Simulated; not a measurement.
# RuN, r2SCAN: a self-consistent calculation at fixed positions

Program: an electronic-structure code (development build), plane waves with its own PAW datasets. The cell is a known structure type with other elements put in, at an estimated volume. It was generated, and needn't be a real material.

## Input

Lengths are in Å, energies in eV and positions fractional. Keys for the starting density, mixing and convergence are left out.

```yaml
crystal:
  lattice:
    - [0.0, 2.13945958, 2.13945958]
    - [2.13945958, 0.0, 2.13945958]
    - [2.13945958, 2.13945958, 0.0]
  atoms:
    - { symbol: Ru, position: [0.0, 0.0, 0.0], spin: 5.0 }
    - { symbol: "N", position: [0.5, 0.5, 0.5] }
kpoints:
  mp_grid: { grid: [7, 7, 7], shift: [0.0, 0.0, 0.0] }
magnetization:
  spin_polarized: true
scf:
  occupations: { method: gaussian, width: 0.0287 }
hamiltonian:
  pseudopotentials: { kind: paw }
  xc: r2scan
basis:
  ecutwfc: 500
```

## Result

- Free energy: -6274.0014 eV per cell, -3137.0007 eV per atom (its zero depends on the PAW datasets)
- Energy extrapolated to zero smearing: -6274.0010 eV per cell
- Valence electrons: 21
- k-points at the start of the run: 20
- Spin: collinear
- Total spin moment of the cell: about 1.2 μB

Electrons near each atom are the smooth valence density's integral over a sphere (radii in Å: Ru 1.40, N 1.02). The spheres may overlap, only waves up to 11 Å⁻¹ are summed, and the values aren't ionic charges. The spin moments are the program's own, from other spheres that don't overlap.

| Atom | Electrons | Spin moment, μB |
|---|---|---|
| Ru 1 | 15.46 | 0.82 |
| N 2 | 5.02 | 0.19 |

Long-wave Fourier components of the smooth valence density, as its integral over the cell times exp(-iG·r), in electrons:

| h k l | d, Å | Re | Im |
|---|---|---|---|
| 0 0 1 | 2.470 | 5.08 | 0.00 |
| 0 1 0 | 2.470 | 5.08 | 0.00 |
| 1 0 0 | 2.470 | 5.08 | 0.00 |
| 1 1 1 | 2.470 | 5.08 | 0.00 |
| 0 1 1 | 2.139 | 8.74 | 0.00 |
| 1 0 1 | 2.139 | 8.74 | 0.00 |
| 1 1 0 | 2.139 | 8.74 | 0.00 |
| 0 1 -1 | 1.513 | 4.26 | 0.00 |
| 1 0 -1 | 1.513 | 4.26 | 0.00 |
| 1 1 2 | 1.513 | 4.26 | 0.00 |
| 1 -1 0 | 1.513 | 4.26 | 0.00 |
| 1 2 1 | 1.513 | 4.26 | 0.00 |
| 2 1 1 | 1.513 | 4.26 | 0.00 |
| 0 1 2 | 1.290 | 1.27 | 0.00 |

This state isn't known to be the ground state.
